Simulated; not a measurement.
# Rb4Cu4O4, r2SCAN: a self-consistent calculation at fixed positions

Program: an electronic-structure code (development build), plane waves with its own PAW datasets. The cell is strained, with displaced atoms. It was generated, and needn't be a real material.

## Input

Lengths are in Å, energies in eV and positions fractional. Keys for the starting density, mixing and convergence are left out.

```yaml
crystal:
  lattice:
    - [0.042912, 0.041518, 5.791486]
    - [4.797791, -4.660503, 2.89689]
    - [4.757245, 4.662869, -2.82628]
  atoms:
    - { symbol: Rb, position: [0.244462, 0.177719, 0.175692] }
    - { symbol: Rb, position: [0.575247, 0.173343, 0.821587] }
    - { symbol: Rb, position: [0.260646, 0.812494, 0.82283] }
    - { symbol: Rb, position: [0.9375, 0.818043, 0.189156] }
    - { symbol: Cu, position: [0.908037, 0.206444, 0.498472] }
    - { symbol: Cu, position: [0.904146, 0.502909, 0.800933] }
    - { symbol: Cu, position: [0.602377, 0.795265, 0.500267] }
    - { symbol: Cu, position: [0.604228, 0.50624, 0.209695] }
    - { symbol: O, position: [0.750758, 0.189465, 0.181096] }
    - { symbol: O, position: [0.071606, 0.183762, 0.815078] }
    - { symbol: O, position: [0.766234, 0.82312, 0.821104] }
    - { symbol: O, position: [0.420448, 0.82154, 0.182351] }
kpoints:
  mp_grid: { grid: [4, 3, 3], shift: [0.0, 0.0, 0.0] }
magnetization:
  spin_polarized: false
scf:
  occupations: { method: methfessel_paxton, width: 0.0492 }
  lower_state_search: "off"
hamiltonian:
  pseudopotentials: { kind: paw }
  xc: r2scan
basis:
  ecutwfc: 500
```

## Result

- Free energy: -41907.9610 eV per cell, -3492.3301 eV per atom (its zero depends on the PAW datasets)
- Energy extrapolated to zero smearing: -41907.9610 eV per cell
- Valence electrons: 136
- k-points at the start of the run: 19
- Spin: not polarised

Electrons near each atom are the smooth valence density's integral over a sphere (radii in Å: Rb 1.40, Cu 1.40, O 0.95). The spheres may overlap, only waves up to 11 Å⁻¹ are summed, and the values aren't ionic charges.

| Atom | Electrons |
|---|---|
| Rb 1 | 7.60 |
| Rb 2 | 7.61 |
| Rb 3 | 7.57 |
| Rb 4 | 7.56 |
| Cu 5 | 18.25 |
| Cu 6 | 18.22 |
| Cu 7 | 18.23 |
| Cu 8 | 18.26 |
| O 9 | 5.57 |
| O 10 | 5.57 |
| O 11 | 5.57 |
| O 12 | 5.59 |

Long-wave Fourier components of the smooth valence density, as the integral over the cell of the density times exp(-iG·r), in electrons:

| h k l | d, Å | Re | Im |
|---|---|---|---|
| 0 0 1 | 6.689 | -3.14 | -0.64 |
| 0 1 0 | 6.686 | -3.44 | 1.03 |
| 1 1 0 | 4.985 | -1.13 | -40.8 |
| 1 0 0 | 4.957 | 1.89 | 38.1 |
| 1 0 -1 | 4.920 | -0.20 | -39.2 |
| 1 1 -1 | 4.893 | 2.33 | 41.5 |
| 0 1 1 | 4.777 | -10.1 | 0.45 |
| 0 1 -1 | 4.682 | -10.7 | -0.32 |
| 1 1 1 | 3.462 | -2.38 | -10.2 |
| 1 2 0 | 3.440 | -0.84 | -8.93 |
| 1 0 1 | 3.434 | 0.74 | 10.6 |
| 1 -1 -1 | 3.418 | -1.01 | -10.4 |
| 1 -1 0 | 3.412 | 0.06 | 11.0 |
| 1 0 -2 | 3.397 | 1.70 | -11.2 |

This state isn't known to be the ground state.
